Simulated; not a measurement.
# Mg3Tb, PBE +U with spin-orbit coupling: a self-consistent calculation at fixed positions

Program: an electronic-structure code (development build), plane waves with its own PAW datasets. The cell is strained, with displaced atoms. It was generated, and needn't be a real material.

## Input

Lengths are in Å, energies in eV and positions fractional. Keys for the starting density, mixing and convergence are left out.

```yaml
crystal:
  lattice:
    - [0.002074, 3.737349, 3.716089]
    - [3.697942, 0.012215, 3.705948]
    - [3.710689, 3.739955, -0.000532]
  atoms:
    - { symbol: Mg, position: [0.430443, 0.574979, 0.529749] }
    - { symbol: Tb, position: [0.993395, 0.98863, 0.095124] }
    - { symbol: Mg, position: [0.247669, 0.340691, 0.23453] }
    - { symbol: Mg, position: [0.737577, 0.842993, 0.738818] }
kpoints:
  mp_grid: { grid: [4, 4, 4], shift: [0.0, 0.5, 0.5] }
magnetization:
  noncollinear: true
  spin_orbit: true
scf:
  occupations: { method: fermi_dirac, width: 0.0726 }
hamiltonian:
  pseudopotentials: { kind: paw_fr }
  xc: pbe
  hubbard:
    projectors: all-electron-ortho-atomic
    sites: [{ species: Tb, l: f, u_eff: 1.94 }]
basis:
  ecutwfc: 420
```

## Result

- Free energy: -15721.0462 eV per cell, -3930.2616 eV per atom (its zero depends on the PAW datasets)
- Energy extrapolated to zero smearing: -15720.9903 eV per cell
- Valence electrons: 49
- k-points at the start of the run: 32
- Spin: spinor wavefunctions, with every site's spin moment under 0.01 μB

Electrons near each atom are the smooth valence density's integral over a sphere (radii in Å: Mg 1.40, Tb 1.40). The spheres may overlap, only waves up to 11 Å⁻¹ are summed, and the values aren't ionic charges.

| Atom | Electrons |
|---|---|
| Mg 1 | 8.86 |
| Tb 2 | 16.88 |
| Mg 3 | 8.96 |
| Mg 4 | 8.96 |

Eigenvalues of the Hubbard occupation matrices (spin and orbital together):

- Tb 2 4f: 0.01 0.01 0.01 0.01 0.30 0.30 1.00 1.00 1.00 1.00 1.00 1.00 1.00 1.00

Long-wave Fourier components of the smooth valence density, as its integral over the cell times exp(-iG·r), in electrons:

| h k l | d, Å | Re | Im |
|---|---|---|---|
| 0 0 1 | 4.297 | 4.06 | -6.60 |
| 1 1 1 | 4.296 | 4.93 | -5.02 |
| 1 0 0 | 4.293 | 6.48 | -2.91 |
| 0 1 0 | 4.277 | 7.15 | 4.73 |
| 1 0 1 | 3.732 | 3.47 | -7.19 |
| 1 1 0 | 3.711 | 7.66 | 9.12 |
| 0 1 1 | 3.703 | 3.99 | -4.09 |
| 2 1 1 | 2.635 | 28.1 | -8.21 |
| 1 1 2 | 2.634 | 23.4 | -16.5 |
| 0 1 -1 | 2.628 | 24.9 | -3.57 |
| 1 0 -1 | 2.625 | 26.9 | 9.57 |
| 1 -1 0 | 2.624 | 25.2 | 12.6 |
| 1 2 1 | 2.618 | 21.5 | -19.7 |
| 2 1 2 | 2.252 | -1.91 | -7.84 |

A later search on this cell and these settings reached a state 1117 meV per atom lower, so the state above isn't the ground state. An open f shell has many self-consistent states, and a run often ends in a higher one.
